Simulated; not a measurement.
# Br6Gd4, RPBE: a self-consistent calculation at fixed positions

Program: an electronic-structure code (development build), plane waves with its own PAW datasets. The cell is disordered. It was generated, and needn't be a real material.

## Input

Lengths are in Å, energies in eV and positions fractional. Keys for the starting density, mixing and convergence are left out.

```yaml
crystal:
  lattice:
    - [6.570393, -0.531146, 0.497647]
    - [-0.24118, 6.339964, -1.58592]
    - [-0.144, -0.022729, 8.010686]
  atoms:
    - { symbol: Br, position: [0.354804, 0.603958, 0.543483] }
    - { symbol: Br, position: [0.705137, 0.114455, 0.037156] }
    - { symbol: Br, position: [0.818151, 0.166834, 0.709247] }
    - { symbol: Br, position: [0.090302, 0.550819, 0.870953] }
    - { symbol: Gd, position: [0.231978, 0.047464, 0.853573] }
    - { symbol: Gd, position: [0.355474, 0.903111, 0.27352] }
    - { symbol: Gd, position: [0.599287, 0.587585, 0.879965] }
    - { symbol: Gd, position: [0.855904, 0.694798, 0.466867] }
    - { symbol: Br, position: [0.418105, 0.382712, 0.203065] }
    - { symbol: Br, position: [0.057963, 0.259904, 0.436079] }
kpoints:
  mp_grid: { grid: [3, 3, 3], shift: [0.5, 0.5, 0.0] }
magnetization:
  spin_polarized: false
scf:
  occupations: { method: fermi_dirac }
  lower_state_search: "off"
hamiltonian:
  pseudopotentials: { kind: paw }
  xc: rpbe
basis:
  ecutwfc: 420
```

## Result

- Free energy: -54088.1935 eV per cell, -5408.8193 eV per atom (its zero depends on the PAW datasets)
- Energy extrapolated to zero smearing: -54086.3828 eV per cell
- Valence electrons: 114
- k-points at the start of the run: 14
- Spin: not polarised

Electrons near each atom are the smooth valence density's integral over a sphere (radii in Å: Br 1.40, Gd 1.40). The spheres may overlap, only waves up to 11 Å⁻¹ are summed, and the values aren't ionic charges.

| Atom | Electrons |
|---|---|
| Br 1 | 6.14 |
| Br 2 | 6.12 |
| Br 3 | 6.17 |
| Br 4 | 6.08 |
| Gd 5 | 15.77 |
| Gd 6 | 15.79 |
| Gd 7 | 15.79 |
| Gd 8 | 15.77 |
| Br 9 | 6.15 |
| Br 10 | 6.16 |

Long-wave Fourier components of the smooth valence density, as its integral over the cell times exp(-iG·r), in electrons:

| h k l | d, Å | Re | Im |
|---|---|---|---|
| 0 0 1 | 7.766 | 2.27 | 6.92 |
| 1 0 0 | 6.550 | -8.23 | -8.14 |
| 0 1 0 | 6.293 | 1.61 | 13.7 |
| 0 1 -1 | 5.587 | 0.28 | -4.57 |
| 1 0 1 | 5.073 | -23.4 | 2.08 |
| 1 0 -1 | 4.944 | -9.78 | -12.4 |
| 1 -1 0 | 4.845 | 8.02 | -13.0 |
| 1 -1 1 | 4.547 | 1.36 | 11.7 |
| 0 1 1 | 4.401 | 9.83 | -18.1 |
| 1 1 0 | 4.283 | -2.94 | -25.0 |
| 1 1 -1 | 4.006 | 4.49 | -15.4 |
| 0 0 2 | 3.883 | -0.24 | 32.1 |
| 1 -1 -1 | 3.779 | 1.73 | -16.7 |
| 0 1 -2 | 3.727 | -5.45 | 8.25 |

This state isn't known to be the ground state.
